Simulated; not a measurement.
# Pb4O2F2Cl2, PBE: a self-consistent calculation at fixed positions

Program: an electronic-structure code (development build), plane waves with its own PAW datasets. The cell is strained, with displaced atoms. It was generated, and needn't be a real material.

## Input

Lengths are in Å, energies in eV and positions fractional. Keys for the starting density, mixing and convergence are left out.

```yaml
crystal:
  lattice:
    - [-5.715746, 0.005459, 0.048293]
    - [0.005464, -5.92408, -0.174885]
    - [-0.055653, 3.153525, 6.421532]
  atoms:
    - { symbol: Pb, position: [0.78588, 0.892512, 0.294101] }
    - { symbol: Pb, position: [0.239159, 0.397185, 0.285222] }
    - { symbol: Pb, position: [0.767186, 0.594764, 0.692175] }
    - { symbol: Pb, position: [0.230748, 0.109461, 0.712931] }
    - { symbol: O, position: [0.991651, 0.242916, 0.500212] }
    - { symbol: O, position: [0.99575, 0.76199, 0.502548] }
    - { symbol: F, position: [0.49622, 0.256487, 0.501252] }
    - { symbol: F, position: [0.499453, 0.76168, 0.504598] }
    - { symbol: Cl, position: [0.774839, 0.270496, 0.006274] }
    - { symbol: Cl, position: [0.22377, 0.760151, 0.005448] }
kpoints:
  mp_grid: { grid: [3, 4, 3], shift: [0.0, 0.0, 0.0] }
magnetization:
  spin_polarized: false
scf:
  occupations: { method: fermi_dirac }
  lower_state_search: "off"
hamiltonian:
  pseudopotentials: { kind: paw }
  xc: pbe
basis:
  ecutwfc: 420
```

## Result

- Free energy: -52541.1614 eV per cell, -5254.1161 eV per atom (its zero depends on the PAW datasets)
- Energy extrapolated to zero smearing: -52541.1614 eV per cell
- Valence electrons: 96
- k-points at the start of the run: 19
- Spin: not polarised

Electrons near each atom are the smooth valence density's integral over a sphere (radii in Å: Pb 1.40, O 0.95, F 0.96, Cl 1.28). The spheres may overlap, only waves up to 11 Å⁻¹ are summed, and the values aren't ionic charges.

| Atom | Electrons |
|---|---|
| Pb 1 | 11.89 |
| Pb 2 | 11.77 |
| Pb 3 | 11.86 |
| Pb 4 | 11.82 |
| O 5 | 5.61 |
| O 6 | 5.60 |
| F 7 | 6.68 |
| F 8 | 6.68 |
| Cl 9 | 6.17 |
| Cl 10 | 6.17 |

Long-wave Fourier components of the smooth valence density, as its integral over the cell times exp(-iG·r), in electrons:

| h k l | d, Å | Re | Im |
|---|---|---|---|
| 0 0 1 | 6.325 | -25.2 | -0.44 |
| 1 0 0 | 5.715 | 5.83 | 0.10 |
| 0 1 -1 | 5.486 | -1.37 | -1.01 |
| 0 1 0 | 5.240 | -0.26 | -0.50 |
| 1 0 1 | 4.276 | 2.11 | -2.72 |
| 1 0 -1 | 4.206 | 2.00 | -1.08 |
| 1 -1 1 | 3.974 | 11.1 | -0.85 |
| 1 1 -1 | 3.941 | -14.7 | 0.59 |
| 1 1 0 | 3.874 | -11.5 | -0.36 |
| 1 -1 0 | 3.851 | 14.4 | -1.94 |
| 0 1 -2 | 3.535 | -0.14 | -1.00 |
| 0 1 1 | 3.341 | 0.30 | -0.66 |
| 0 0 2 | 3.163 | 1.45 | -2.39 |
| 1 -1 2 | 3.026 | -34.7 | -0.18 |

This state isn't known to be the ground state.
